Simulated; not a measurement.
# IGeS4Li2, r2SCAN: a self-consistent calculation at fixed positions

Program: an electronic-structure code (development build), plane waves with its own PAW datasets. The cell is a known structure type with other elements put in, at an estimated volume. It was generated, and needn't be a real material.

## Input

Lengths are in Å, energies in eV and positions fractional. Keys for the starting density, mixing and convergence are left out.

```yaml
crystal:
  lattice:
    - [-3.339251, 3.339251, 3.973014]
    - [3.339251, -3.339251, 3.973014]
    - [3.339251, 3.339251, -3.973014]
  atoms:
    - { symbol: I, position: [0.0, 0.0, 0.0] }
    - { symbol: Ge, position: [0.5, 0.5, 0.0] }
    - { symbol: S, position: [0.4654, 0.4654, 0.606] }
    - { symbol: S, position: [0.5346, 0.1406, 0.0] }
    - { symbol: S, position: [0.8594, 0.8594, 0.394] }
    - { symbol: S, position: [0.1406, 0.5346, 0.0] }
    - { symbol: Li, position: [0.75, 0.25, 0.5] }
    - { symbol: Li, position: [0.25, 0.75, 0.5] }
kpoints:
  mp_grid: { grid: [4, 4, 4], shift: [0.0, 0.0, 0.0] }
magnetization:
  spin_polarized: false
scf:
  occupations: { method: gaussian, width: 0.0184 }
  lower_state_search: "off"
hamiltonian:
  pseudopotentials: { kind: paw }
  xc: r2scan
basis:
  ecutwfc: 500
```

## Result

- Free energy: -15868.3948 eV per cell, -1983.5493 eV per atom (its zero depends on the PAW datasets)
- Energy extrapolated to zero smearing: -15868.3936 eV per cell
- Valence electrons: 61
- k-points at the start of the run: 13
- Spin: not polarised

Electrons near each atom are the smooth valence density's integral over a sphere (radii in Å: I 1.40, Ge 1.40, S 1.32, Li 1.40). The spheres may overlap, only waves up to 11 Å⁻¹ are summed, and the values aren't ionic charges.

| Atom | Electrons |
|---|---|
| I 1 | 14.83 |
| Ge 2 | 13.22 |
| S 3 | 5.26 |
| S 4 | 5.26 |
| S 5 | 5.26 |
| S 6 | 5.26 |
| Li 7 | 2.69 |
| Li 8 | 2.69 |

Long-wave Fourier components of the smooth valence density, as its integral over the cell times exp(-iG·r), in electrons:

| h k l | d, Å | Re | Im |
|---|---|---|---|
| 0 1 0 | 5.112 | -1.19 | 0.00 |
| 0 1 -1 | 5.112 | -1.19 | 0.00 |
| 1 0 0 | 5.112 | -1.19 | 0.00 |
| 1 0 -1 | 5.112 | -1.19 | 0.00 |
| 0 0 1 | 4.722 | 22.2 | 0.00 |
| 1 -1 0 | 4.722 | 22.2 | 0.00 |
| 1 1 -1 | 3.973 | 12.0 | 0.00 |
| 1 -1 1 | 3.339 | 15.1 | 0.00 |
| 1 -1 -1 | 3.339 | 15.1 | 0.00 |
| 0 2 -1 | 3.040 | 23.0 | -8.58 |
| 1 1 0 | 3.040 | 23.0 | 8.58 |
| 1 1 -2 | 3.040 | 23.0 | 8.58 |
| 2 0 -1 | 3.040 | 23.0 | -8.58 |
| 0 1 1 | 2.796 | 1.50 | -4.68 |

This state isn't known to be the ground state.
